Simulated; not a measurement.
# TeNi, r2SCAN: a self-consistent calculation at fixed positions

Program: an electronic-structure code (development build), plane waves with its own PAW datasets. The cell is a known structure type with other elements put in, then strained and with its atoms displaced. It was generated, and needn't be a real material.

## Input

Lengths are in Å, energies in eV and positions fractional. Keys for the starting density, mixing and convergence are left out.

```yaml
crystal:
  lattice:
    - [3.346338, 0.02015, 0.003942]
    - [0.02015, 3.481582, 0.038384]
    - [0.003942, 0.038384, 3.587521]
  atoms:
    - { symbol: Te, position: [0.050323, 0.045424, 0.08047] }
    - { symbol: Ni, position: [0.47531, 0.524755, 0.509024] }
kpoints:
  mp_grid: { grid: [5, 5, 5], shift: [0.0, 0.5, 0.0] }
magnetization:
  spin_polarized: false
scf:
  occupations: { method: cold, width: 0.0561 }
  lower_state_search: "off"
hamiltonian:
  pseudopotentials: { kind: paw }
  xc: r2scan
basis:
  ecutwfc: 500
```

## Result

- Free energy: -12839.1742 eV per cell, -6419.5871 eV per atom (its zero depends on the PAW datasets)
- Energy extrapolated to zero smearing: -12839.1736 eV per cell
- Valence electrons: 34
- k-points at the start of the run: 63
- Spin: not polarised

Electrons near each atom are the smooth valence density's integral over a sphere (radii in Å: Te 1.40, Ni 1.38). The spheres may overlap, only waves up to 11 Å⁻¹ are summed, and the values aren't ionic charges.

| Atom | Electrons |
|---|---|
| Te 1 | 14.01 |
| Ni 2 | 17.23 |

Long-wave Fourier components of the smooth valence density, as the integral over the cell of the density times exp(-iG·r), in electrons:

| h k l | d, Å | Re | Im |
|---|---|---|---|
| 0 0 1 | 3.587 | -5.27 | -4.41 |
| 0 1 0 | 3.481 | -4.24 | -0.72 |
| 1 0 0 | 3.346 | -4.41 | -5.43 |
| 0 1 1 | 2.526 | 17.7 | -8.19 |
| 0 1 -1 | 2.471 | 19.7 | 0.44 |
| 1 0 1 | 2.449 | 17.3 | -4.32 |
| 1 0 -1 | 2.444 | 19.4 | 3.99 |
| 1 1 0 | 2.427 | 18.4 | -4.24 |
| 1 -1 0 | 2.398 | 18.9 | 3.48 |
| 1 1 1 | 2.026 | -7.91 | -4.84 |
| 1 -1 -1 | 2.006 | -4.53 | -1.06 |
| 1 1 -1 | 1.994 | -4.58 | -1.16 |
| 1 -1 1 | 1.981 | -5.04 | -5.64 |
| 0 0 2 | 1.793 | 12.2 | -5.39 |

This state isn't known to be the ground state. Spin polarisation was switched off, and a magnetic state may lie much lower.
